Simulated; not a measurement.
# SO4Zn, r2SCAN: a self-consistent calculation at fixed positions

Program: an electronic-structure code (development build), plane waves with its own PAW datasets. The cell is strained, with displaced atoms. It was generated, and needn't be a real material.

## Input

Lengths are in Å, energies in eV and positions fractional. Keys for the starting density, mixing and convergence are left out.

```yaml
crystal:
  lattice:
    - [0.123916, 3.558318, 3.46415]
    - [3.634984, 0.035393, 3.552672]
    - [3.596531, 3.608387, 0.073847]
  atoms:
    - { symbol: S, position: [0.041695, 0.964137, 0.965673] }
    - { symbol: O, position: [0.838014, 0.925838, 0.883735] }
    - { symbol: O, position: [0.878911, 0.871594, 0.352188] }
    - { symbol: O, position: [0.359749, 0.854329, 0.9159] }
    - { symbol: O, position: [0.879752, 0.371959, 0.871642] }
    - { symbol: Zn, position: [0.738151, 0.763538, 0.709692] }
kpoints:
  mp_grid: { grid: [5, 5, 5], shift: [0.5, 0.0, 0.0] }
magnetization:
  spin_polarized: false
scf:
  occupations: { method: cold, width: 0.049 }
  lower_state_search: "off"
hamiltonian:
  pseudopotentials: { kind: paw }
  xc: r2scan
basis:
  ecutwfc: 500
```

## Result

- Free energy: -6494.8896 eV per cell, -1082.4816 eV per atom (its zero depends on the PAW datasets)
- Energy extrapolated to zero smearing: -6494.8896 eV per cell
- Valence electrons: 42
- k-points at the start of the run: 63
- Spin: not polarised

Electrons near each atom are the smooth valence density's integral over a sphere (radii in Å: S 1.32, O 0.95, Zn 1.40). The spheres may overlap, only waves up to 11 Å⁻¹ are summed, and the values aren't ionic charges.

| Atom | Electrons |
|---|---|
| S 1 | 10.34 |
| O 2 | 6.12 |
| O 3 | 6.29 |
| O 4 | 6.50 |
| O 5 | 5.96 |
| Zn 6 | 16.09 |

Long-wave Fourier components of the smooth valence density, as the integral over the cell of the density times exp(-iG·r), in electrons:

| h k l | d, Å | Re | Im |
|---|---|---|---|
| 1 1 1 | 4.165 | 14.1 | -15.3 |
| 0 1 0 | 4.111 | 11.8 | 16.6 |
| 0 0 1 | 4.049 | 9.60 | 15.5 |
| 1 0 0 | 3.974 | 9.51 | 16.3 |
| 1 0 1 | 3.565 | -6.72 | -3.01 |
| 0 1 1 | 3.550 | -2.88 | -0.85 |
| 1 1 0 | 3.469 | -4.72 | 0.12 |
| 1 1 2 | 2.546 | 8.21 | 2.95 |
| 1 2 1 | 2.541 | 9.38 | 4.57 |
| 0 1 -1 | 2.492 | 8.17 | -1.56 |
| 1 -1 0 | 2.486 | 8.12 | 2.65 |
| 2 1 1 | 2.480 | 8.48 | 1.99 |
| 1 0 -1 | 2.426 | 8.57 | -1.85 |
| 1 2 2 | 2.179 | -6.24 | 2.52 |

This state isn't known to be the ground state.
